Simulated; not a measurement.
# Ba2Ag2Pb2, PBE: a self-consistent calculation at fixed positions

Program: an electronic-structure code (development build), plane waves with its own PAW datasets. The cell is a known structure type with other elements put in, then strained and with its atoms displaced. It was generated, and needn't be a real material.

## Input

Lengths are in Å, energies in eV and positions fractional. Keys for the starting density, mixing and convergence are left out.

```yaml
crystal:
  lattice:
    - [4.938558, -0.009576, 0.017706]
    - [-2.477572, 4.303315, -0.023174]
    - [0.032691, -0.030532, 8.986692]
  atoms:
    - { symbol: Ba, position: [0.987131, 0.998148, 0.997975] }
    - { symbol: Ba, position: [0.989322, 0.985644, 0.50866] }
    - { symbol: Ag, position: [0.336203, 0.66346, 0.251638] }
    - { symbol: Ag, position: [0.670721, 0.327675, 0.748628] }
    - { symbol: Pb, position: [0.344868, 0.667418, 0.754891] }
    - { symbol: Pb, position: [0.664549, 0.331062, 0.256874] }
kpoints:
  mp_grid: { grid: [4, 4, 2], shift: [0.0, 0.5, 0.5] }
magnetization:
  spin_polarized: false
scf:
  occupations: { method: fermi_dirac }
  lower_state_search: "off"
hamiltonian:
  pseudopotentials: { kind: paw }
  xc: pbe
basis:
  ecutwfc: 420
```

## Result

- Free energy: -50895.2281 eV per cell, -8482.5380 eV per atom (its zero depends on the PAW datasets)
- Energy extrapolated to zero smearing: -50895.1354 eV per cell
- Valence electrons: 86
- k-points at the start of the run: 16
- Spin: not polarised

Electrons near each atom are the smooth valence density's integral over a sphere (radii in Å: Ba 1.40, Ag 1.40, Pb 1.40). The spheres may overlap, only waves up to 11 Å⁻¹ are summed, and the values aren't ionic charges.

| Atom | Electrons |
|---|---|
| Ba 1 | 7.37 |
| Ba 2 | 7.37 |
| Ag 3 | 18.06 |
| Ag 4 | 18.07 |
| Pb 5 | 12.15 |
| Pb 6 | 12.13 |

Long-wave Fourier components of the smooth valence density, as its integral over the cell times exp(-iG·r), in electrons:

| h k l | d, Å | Re | Im |
|---|---|---|---|
| 0 0 1 | 8.986 | -0.49 | 0.59 |
| 0 0 2 | 4.493 | -40.3 | 1.09 |
| 0 1 0 | 4.298 | -13.9 | 0.11 |
| 1 -1 0 | 4.289 | -14.0 | 1.38 |
| 1 0 0 | 4.275 | -15.0 | 1.47 |
| 0 1 -1 | 3.888 | -9.00 | -0.76 |
| 1 -1 1 | 3.885 | 8.92 | 0.69 |
| 0 1 1 | 3.868 | 9.44 | 1.16 |
| 1 0 1 | 3.865 | -9.52 | -0.09 |
| 1 -1 -1 | 3.857 | -8.50 | 1.40 |
| 1 0 -1 | 3.856 | 9.89 | -0.92 |
| 1 -1 2 | 3.118 | 27.5 | -1.61 |
| 0 1 -2 | 3.116 | 27.9 | 1.65 |
| 1 0 2 | 3.102 | 28.5 | -0.93 |

This state isn't known to be the ground state.
